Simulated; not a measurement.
# TmV2Si2, a composed functional: a self-consistent calculation at fixed positions

Program: an electronic-structure code (development build), plane waves with its own PAW datasets. The cell is a known structure type with other elements put in, at an estimated volume. It was generated, and needn't be a real material.

## Input

Lengths are in Å, energies in eV and positions fractional. Keys for the starting density, mixing and convergence are left out.

```yaml
crystal:
  lattice:
    - [0.0, 4.03968209, 0.0]
    - [4.03968209, 0.0, 0.0]
    - [2.01984055, 2.01984055, -4.87068516]
  atoms:
    - { symbol: Tm, position: [0.0, 0.0, 0.0] }
    - { symbol: V, position: [0.75, 0.25, 0.5] }
    - { symbol: V, position: [0.25, 0.75, 0.5] }
    - { symbol: Si, position: [0.375, 0.375, 0.25] }
    - { symbol: Si, position: [0.625, 0.625, 0.75] }
kpoints:
  mp_grid: { grid: [5, 5, 4], shift: [0.0, 0.0, 0.0] }
magnetization:
  spin_polarized: false
scf:
  occupations: { method: fermi_dirac, width: 0.0307 }
  lower_state_search: standard
hamiltonian:
  pseudopotentials: { kind: paw }
  xc: { exchange: r2scan, correlation: pbe }
basis:
  ecutwfc: 500
```

## Result

- Free energy: -20033.1364 eV per cell, -4006.6273 eV per atom (its zero depends on the PAW datasets)
- Energy extrapolated to zero smearing: -20033.1080 eV per cell
- Valence electrons: 57
- k-points at the start of the run: 33
- Spin: not polarised

Electrons near each atom are the smooth valence density's integral over a sphere (radii in Å: Tm 1.40, V 1.40, Si 1.40). The spheres may overlap, only waves up to 11 Å⁻¹ are summed, and the values aren't ionic charges.

| Atom | Electrons |
|---|---|
| Tm 1 | 20.85 |
| V 2 | 12.56 |
| V 3 | 12.56 |
| Si 4 | 4.03 |
| Si 5 | 4.03 |

Long-wave Fourier components of the smooth valence density, as its integral over the cell times exp(-iG·r), in electrons:

| h k l | d, Å | Re | Im |
|---|---|---|---|
| 0 0 1 | 4.871 | -2.27 | 0.00 |
| 0 1 0 | 3.732 | 15.0 | 0.00 |
| 0 1 1 | 3.732 | 15.0 | 0.00 |
| 1 0 0 | 3.732 | 15.0 | 0.00 |
| 1 0 1 | 3.732 | 15.0 | 0.00 |
| 1 1 1 | 2.857 | 1.21 | 0.00 |
| 1 -1 0 | 2.857 | 1.20 | 0.00 |
| 0 1 2 | 2.531 | 15.1 | 0.00 |
| 0 1 -1 | 2.531 | 15.1 | 0.00 |
| 1 0 2 | 2.531 | 15.1 | 0.00 |
| 1 0 -1 | 2.531 | 15.1 | 0.00 |
| 1 1 0 | 2.464 | 27.9 | 0.00 |
| 1 1 2 | 2.464 | 27.9 | 0.00 |
| 1 -1 1 | 2.464 | 27.9 | 0.00 |

This state isn't known to be the ground state.
